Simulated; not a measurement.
# Na2Ba4Cr2, PBE: a self-consistent calculation at fixed positions

Program: an electronic-structure code (development build), plane waves with its own PAW datasets. The cell is a known structure type with other elements put in, at an estimated volume. It was generated, and needn't be a real material.

## Input

Lengths are in Å, energies in eV and positions fractional. Keys for the starting density, mixing and convergence are left out.

```yaml
crystal:
  lattice:
    - [2.15938266, 3.74016292, 0.0]
    - [-2.15938266, 1.24672433, 7.32774138]
    - [4.31876533, -2.49343859, 7.32774138]
  atoms:
    - { symbol: Na, position: [0.0, 0.0, 0.5] }
    - { symbol: Na, position: [0.5, 0.5, 0.0] }
    - { symbol: Ba, position: [0.0, 0.48008, 0.24004] }
    - { symbol: Ba, position: [0.5, 0.98008, 0.74004] }
    - { symbol: Ba, position: [0.0, 0.51992, 0.75996] }
    - { symbol: Ba, position: [0.5, 0.01992, 0.25996] }
    - { symbol: Cr, position: [0.0, 0.0, 0.0], spin: 3, spin_axis: [1.0, 0.0, 0.0] }
    - { symbol: Cr, position: [0.5, 0.5, 0.5], spin: 3, spin_axis: [-0.5, 0.86602, 0.0] }
kpoints:
  mp_grid: { grid: [4, 3, 3], shift: [0.0, 0.5, 0.0] }
magnetization:
  noncollinear: true
  spin_orbit: false
scf:
  occupations: { method: fermi_dirac, width: 0.0666 }
hamiltonian:
  pseudopotentials: { kind: paw }
  xc: pbe
basis:
  ecutwfc: 420
```

## Result

- Free energy: -33516.8156 eV per cell, -4189.6019 eV per atom (its zero depends on the PAW datasets)
- Energy extrapolated to zero smearing: -33516.7480 eV per cell
- Valence electrons: 86
- k-points at the start of the run: 15
- Spin: spinor wavefunctions
- Total spin moment of the cell: about (3.5, 6.1, 0.0) μB

Electrons near each atom are the smooth valence density's integral over a sphere (radii in Å: Na 1.40, Ba 1.40, Cr 1.40). The spheres may overlap, only waves up to 11 Å⁻¹ are summed, and the values aren't ionic charges. The spin moments are the program's own, under a smooth weight round each atom that overlaps its neighbours', so an atom can show some of a neighbour's spin and they needn't add up to the total.

| Atom | Electrons | Spin moment (x, y, z), μB |
|---|---|---|
| Na 1 | 8.60 | -0.04, -0.07, 0.00 |
| Na 2 | 8.60 | -0.04, -0.07, 0.00 |
| Ba 3 | 7.49 | -0.03, -0.04, 0.00 |
| Ba 4 | 7.49 | -0.03, -0.04, 0.00 |
| Ba 5 | 7.49 | -0.03, -0.04, 0.00 |
| Ba 6 | 7.49 | -0.03, -0.04, 0.00 |
| Cr 7 | 12.93 | 1.74, 3.00, 0.00 |
| Cr 8 | 12.93 | 1.73, 3.01, 0.00 |

Long-wave Fourier components of the smooth valence density, as its integral over the cell times exp(-iG·r), in electrons:

| h k l | d, Å | Re | Im |
|---|---|---|---|
| 0 1 1 | 7.328 | 3.25 | 0.00 |
| 1 0 1 | 3.687 | 8.08 | 0.00 |
| 1 0 -1 | 3.687 | 8.08 | 0.00 |
| 0 1 -1 | 3.687 | 8.08 | 0.00 |
| 0 2 2 | 3.664 | 17.9 | 0.00 |
| 1 1 0 | 3.541 | 17.1 | 0.00 |
| 1 -1 0 | 3.541 | 17.1 | 0.00 |
| 0 0 2 | 3.541 | 17.1 | 0.00 |
| 1 1 2 | 3.092 | 46.1 | 0.00 |
| 1 -1 -2 | 3.092 | 46.1 | 0.00 |
| 0 2 0 | 3.092 | 46.1 | 0.00 |
| 1 2 1 | 2.849 | 8.94 | 0.00 |
| 1 -2 -1 | 2.849 | 8.94 | 0.00 |
| 0 1 3 | 2.849 | 8.93 | 0.00 |

This state isn't known to be the ground state.
